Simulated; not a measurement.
# K2HgO2, r2SCAN: a self-consistent calculation at fixed positions

Program: an electronic-structure code (development build), plane waves with its own PAW datasets. The cell is a slab in vacuum. It was generated, and needn't be a real material.

## Input

Lengths are in Å, energies in eV and positions fractional. Keys for the starting density, mixing and convergence are left out.

```yaml
crystal:
  lattice:
    - [7.729472, 0.0, 0.0]
    - [0.958424, 3.717248, 0.0]
    - [0.0, 0.0, 19.61259216]
  atoms:
    - { symbol: K, position: [0.468122, 0.290822, 0.56660497] }
    - { symbol: K, position: [0.684883, 0.659265, 0.43339503] }
    - { symbol: Hg, position: [0.072981, 0.988924, 0.49985024] }
    - { symbol: O, position: [0.808754, 0.099211, 0.52972898] }
    - { symbol: O, position: [0.336092, 0.867652, 0.47508993] }
kpoints:
  mp_grid: { grid: [3, 5, 1], shift: [0.5, 0.0, 0.0] }
magnetization:
  spin_polarized: false
scf:
  occupations: { method: gaussian, width: 0.0156 }
  lower_state_search: "off"
hamiltonian:
  pseudopotentials: { kind: paw }
  xc: r2scan
efield:
  axis: 3
  dipole_correction: true
basis:
  ecutwfc: 500
```

## Result

- Free energy: -18048.7025 eV per cell, -3609.7405 eV per atom (its zero depends on the PAW datasets)
- Energy extrapolated to zero smearing: -18048.7025 eV per cell
- Valence electrons: 50
- k-points at the start of the run: 8
- Spin: not polarised

Electrons near each atom are the smooth valence density's integral over a sphere (radii in Å: K 1.40, Hg 1.40, O 0.95). The spheres may overlap, only waves up to 11 Å⁻¹ are summed, and the values aren't ionic charges.

| Atom | Electrons |
|---|---|
| K 1 | 7.84 |
| K 2 | 7.83 |
| Hg 3 | 18.69 |
| O 4 | 5.53 |
| O 5 | 5.54 |

Long-wave Fourier components of the smooth valence density, as its integral over the cell times exp(-iG·r), in electrons:

| h k l | d, Å | Re | Im |
|---|---|---|---|
| 0 0 1 | 19.613 | -47.8 | 0.17 |
| 0 0 2 | 9.806 | 41.7 | -0.32 |
| 1 0 0 | 7.485 | 4.75 | -2.05 |
| 1 0 1 | 6.993 | -4.14 | 1.66 |
| 1 0 -1 | 6.993 | -7.04 | 3.39 |
| 0 0 3 | 6.537 | -33.1 | 0.42 |
| 1 0 2 | 5.950 | 5.54 | -2.41 |
| 1 0 -2 | 5.950 | 10.1 | -5.21 |
| 1 0 3 | 4.924 | -8.68 | 4.15 |
| 1 0 -3 | 4.924 | -12.9 | 6.92 |
| 0 0 4 | 4.903 | 23.8 | -0.46 |
| 1 0 4 | 4.101 | 12.8 | -6.43 |
| 1 0 -4 | 4.101 | 14.5 | -8.00 |
| 0 0 5 | 3.922 | -15.5 | 0.44 |

This state isn't known to be the ground state.
